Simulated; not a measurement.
# Li2W4O8, r2SCAN: a self-consistent calculation at fixed positions

Program: an electronic-structure code (development build), plane waves with its own PAW datasets. The cell is a known structure type with other elements put in, at an estimated volume. It was generated, and needn't be a real material.

## Input

Lengths are in Å, energies in eV and positions fractional. Keys for the starting density, mixing and convergence are left out.

```yaml
crystal:
  lattice:
    - [0.0, 4.245972, 4.245972]
    - [4.245972, 0.0, 4.245972]
    - [4.245972, 4.245972, 0.0]
  atoms:
    - { symbol: Li, position: [0.0, 0.0, 0.0] }
    - { symbol: Li, position: [0.25, 0.25, 0.25] }
    - { symbol: W, position: [0.625, 0.625, 0.625] }
    - { symbol: W, position: [0.125, 0.625, 0.625] }
    - { symbol: W, position: [0.625, 0.625, 0.125] }
    - { symbol: W, position: [0.625, 0.125, 0.625] }
    - { symbol: O, position: [0.39, 0.39, 0.39] }
    - { symbol: O, position: [0.42, 0.86, 0.86] }
    - { symbol: O, position: [0.39, 0.39, 0.83] }
    - { symbol: O, position: [0.86, 0.42, 0.86] }
    - { symbol: O, position: [0.83, 0.39, 0.39] }
    - { symbol: O, position: [0.86, 0.86, 0.86] }
    - { symbol: O, position: [0.39, 0.83, 0.39] }
    - { symbol: O, position: [0.86, 0.86, 0.42] }
kpoints:
  mp_grid: { grid: [4, 4, 4], shift: [0.0, 0.0, 0.0] }
magnetization:
  spin_polarized: false
scf:
  occupations: { method: gaussian, width: 0.1007 }
  lower_state_search: "off"
hamiltonian:
  pseudopotentials: { kind: paw }
  xc: r2scan
basis:
  ecutwfc: 500
```

## Result

- Free energy: -46548.1558 eV per cell, -3324.8683 eV per atom (its zero depends on the PAW datasets)
- Energy extrapolated to zero smearing: -46548.1198 eV per cell
- Valence electrons: 110
- k-points at the start of the run: 8
- Spin: not polarised

Electrons near each atom are the smooth valence density's integral over a sphere (radii in Å: Li 1.40, W 1.40, O 0.95). The spheres may overlap, only waves up to 11 Å⁻¹ are summed, and the values aren't ionic charges.

| Atom | Electrons |
|---|---|
| Li 1 | 3.11 |
| Li 2 | 3.11 |
| W 3 | 13.29 |
| W 4 | 13.29 |
| W 5 | 13.29 |
| W 6 | 13.29 |
| O 7 | 5.91 |
| O 8 | 5.91 |
| O 9 | 5.91 |
| O 10 | 5.91 |
| O 11 | 5.91 |
| O 12 | 5.91 |
| O 13 | 5.91 |
| O 14 | 5.91 |

Long-wave Fourier components of the smooth valence density, as its integral over the cell times exp(-iG·r), in electrons:

| h k l | d, Å | Re | Im |
|---|---|---|---|
| 0 0 1 | 4.903 | -16.9 | 16.9 |
| 0 1 0 | 4.903 | -16.9 | 16.9 |
| 1 0 0 | 4.903 | -16.9 | 16.9 |
| 1 1 1 | 4.903 | -16.9 | -16.9 |
| 0 1 -1 | 3.002 | 4.89 | 0.00 |
| 1 0 -1 | 3.002 | 4.89 | 0.00 |
| 1 1 2 | 3.002 | 4.89 | 0.00 |
| 1 2 1 | 3.002 | 4.89 | 0.00 |
| 1 -1 0 | 3.002 | 4.89 | 0.00 |
| 2 1 1 | 3.002 | 4.89 | 0.00 |
| 0 1 2 | 2.560 | 9.19 | 9.19 |
| 0 2 1 | 2.560 | 9.19 | 9.19 |
| 1 0 2 | 2.560 | 9.19 | 9.19 |
| 1 2 2 | 2.560 | 9.19 | -9.19 |

This state isn't known to be the ground state.
